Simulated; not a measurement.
# Li2Mn4O8, r2SCAN: a self-consistent calculation at fixed positions

Program: an electronic-structure code (development build), plane waves with its own PAW datasets. The cell matches entry 1514029 of the Crystallography Open Database, at 1.016 times its volume per atom.

## Input

Lengths are in Å, energies in eV and positions fractional. Keys for the starting density, mixing and convergence are left out.

```yaml
crystal:
  lattice:
    - [0.0, 4.14576074, 4.14576074]
    - [4.14576074, 0.0, 4.14576074]
    - [4.14576074, 4.14576074, 0.0]
  atoms:
    - { symbol: Li, position: [0.125, 0.125, 0.125] }
    - { symbol: Li, position: [0.875, 0.875, 0.875] }
    - { symbol: Mn, position: [0.5, 0.5, 0.5], spin: 4.5 }
    - { symbol: Mn, position: [0.0, 0.5, 0.5], spin: 4.5 }
    - { symbol: Mn, position: [0.5, 0.5, 0.0], spin: -4.5 }
    - { symbol: Mn, position: [0.5, 0.0, 0.5], spin: -4.5 }
    - { symbol: O, position: [0.26122, 0.26122, 0.26122] }
    - { symbol: O, position: [0.28366, 0.73878, 0.73878] }
    - { symbol: O, position: [0.26122, 0.26122, 0.71634] }
    - { symbol: O, position: [0.73878, 0.28366, 0.73878] }
    - { symbol: O, position: [0.71634, 0.26122, 0.26122] }
    - { symbol: O, position: [0.73878, 0.73878, 0.73878] }
    - { symbol: O, position: [0.26122, 0.71634, 0.26122] }
    - { symbol: O, position: [0.73878, 0.73878, 0.28366] }
kpoints:
  mp_grid: { grid: [4, 4, 4], shift: [0.0, 0.0, 0.0] }
magnetization:
  spin_polarized: true
scf:
  occupations: { method: fermi_dirac }
hamiltonian:
  pseudopotentials: { kind: paw }
  xc: r2scan
basis:
  ecutwfc: 500
```

## Result

- Free energy: -20583.7144 eV per cell, -1470.2653 eV per atom (its zero depends on the PAW datasets)
- Energy extrapolated to zero smearing: -20583.6049 eV per cell
- Valence electrons: 114
- k-points at the start of the run: 18
- Spin: collinear
- Total spin moment of the cell: about 0.0 μB

Electrons near each atom are the smooth valence density's integral over a sphere (radii in Å: Li 1.40, Mn 1.40, O 0.95). The spheres may overlap, only waves up to 11 Å⁻¹ are summed, and the values aren't ionic charges. The spin moments are the program's own, from other spheres that don't overlap.

| Atom | Electrons | Spin moment, μB |
|---|---|---|
| Li 1 | 3.59 | 0.00 |
| Li 2 | 3.59 | 0.00 |
| Mn 3 | 15.13 | 2.97 |
| Mn 4 | 15.13 | 2.97 |
| Mn 5 | 15.13 | -2.97 |
| Mn 6 | 15.13 | -2.97 |
| O 7 | 5.72 | -0.02 |
| O 8 | 5.72 | -0.02 |
| O 9 | 5.72 | 0.02 |
| O 10 | 5.72 | 0.02 |
| O 11 | 5.72 | -0.02 |
| O 12 | 5.72 | -0.02 |
| O 13 | 5.72 | 0.02 |
| O 14 | 5.72 | 0.02 |

Long-wave Fourier components of the smooth valence density, as its integral over the cell times exp(-iG·r), in electrons:

| h k l | d, Å | Re | Im |
|---|---|---|---|
| 0 0 1 | 4.787 | -26.2 | 0.00 |
| 0 1 0 | 4.787 | -26.2 | 0.00 |
| 1 0 0 | 4.787 | -26.2 | 0.00 |
| 1 1 1 | 4.787 | 26.2 | 0.00 |
| 0 1 -1 | 2.932 | 4.48 | 0.00 |
| 1 0 -1 | 2.932 | 4.45 | 0.00 |
| 1 1 2 | 2.932 | -4.45 | 0.00 |
| 1 2 1 | 2.932 | -4.45 | 0.00 |
| 1 -1 0 | 2.932 | 4.45 | 0.00 |
| 2 1 1 | 2.932 | -4.48 | 0.00 |
| 0 1 2 | 2.500 | -19.4 | 0.00 |
| 0 2 1 | 2.500 | -19.4 | 0.00 |
| 1 0 2 | 2.500 | -19.4 | 0.00 |
| 1 1 -1 | 2.500 | 19.4 | 0.00 |

This state isn't known to be the ground state.
